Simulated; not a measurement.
# FeO, PBE +U: a self-consistent calculation at fixed positions

Program: an electronic-structure code (development build), plane waves with its own PAW datasets. The cell is a known structure type with other elements put in, at an estimated volume. It was generated, and needn't be a real material.

## Input

Lengths are in Å, energies in eV and positions fractional. Keys for the starting density, mixing and convergence are left out.

```yaml
crystal:
  lattice:
    - [0.0, 2.19859099, 2.19859099]
    - [2.19859099, 0.0, 2.19859099]
    - [2.19859099, 2.19859099, 0.0]
  atoms:
    - { symbol: Fe, position: [0.0, 0.0, 0.0], spin: 4.0 }
    - { symbol: O, position: [0.5, 0.5, 0.5] }
kpoints:
  mp_grid: { grid: [7, 7, 7], shift: [0.0, 0.0, 0.0] }
magnetization:
  spin_polarized: true
scf:
  occupations: { method: fermi_dirac, width: 0.0339 }
hamiltonian:
  pseudopotentials: { kind: paw }
  xc: pbe
  hubbard:
    projectors: all-electron-ortho-atomic
    sites: [{ species: Fe, l: d, u_eff: 2.02 }]
basis:
  ecutwfc: 420
```

## Result

- Free energy: -5046.3550 eV per cell, -2523.1775 eV per atom (its zero depends on the PAW datasets)
- Energy extrapolated to zero smearing: -5046.3549 eV per cell
- Valence electrons: 22
- k-points at the start of the run: 172 (the crystal's symmetry wasn't imposed)
- Spin: collinear
- Total spin moment of the cell: about 4.0 μB

Electrons near each atom are the smooth valence density's integral over a sphere (radii in Å: Fe 1.40, O 0.95). The spheres may overlap, only waves up to 11 Å⁻¹ are summed, and the values aren't ionic charges. The spin moments are the program's own, from other spheres that don't overlap.

| Atom | Electrons | Spin moment, μB |
|---|---|---|
| Fe 1 | 15.33 | 3.49 |
| O 2 | 5.67 | 0.24 |

Eigenvalues of the Hubbard occupation matrices (spin up; spin down):

- Fe 1 3d: 0.99 0.99 1.00 1.00 1.00; 0.07 0.07 0.12 0.12 0.92

Long-wave Fourier components of the smooth valence density, as its integral over the cell times exp(-iG·r), in electrons:

| h k l | d, Å | Re | Im |
|---|---|---|---|
| 0 1 0 | 2.539 | 6.18 | 0.00 |
| 1 0 0 | 2.539 | 6.31 | 0.00 |
| 1 1 1 | 2.539 | 6.31 | 0.00 |
| 0 0 1 | 2.539 | 6.31 | 0.00 |
| 0 1 1 | 2.199 | 12.6 | 0.00 |
| 1 0 1 | 2.199 | 12.6 | 0.00 |
| 1 1 0 | 2.199 | 12.6 | 0.00 |
| 1 -1 0 | 1.555 | 8.14 | 0.00 |
| 0 1 -1 | 1.555 | 8.14 | 0.00 |
| 1 0 -1 | 1.555 | 8.39 | 0.00 |
| 1 2 1 | 1.555 | 8.14 | 0.00 |
| 2 1 1 | 1.555 | 8.39 | 0.00 |
| 1 1 2 | 1.555 | 8.39 | 0.00 |
| 0 2 1 | 1.326 | 3.52 | 0.00 |

This state isn't known to be the ground state.
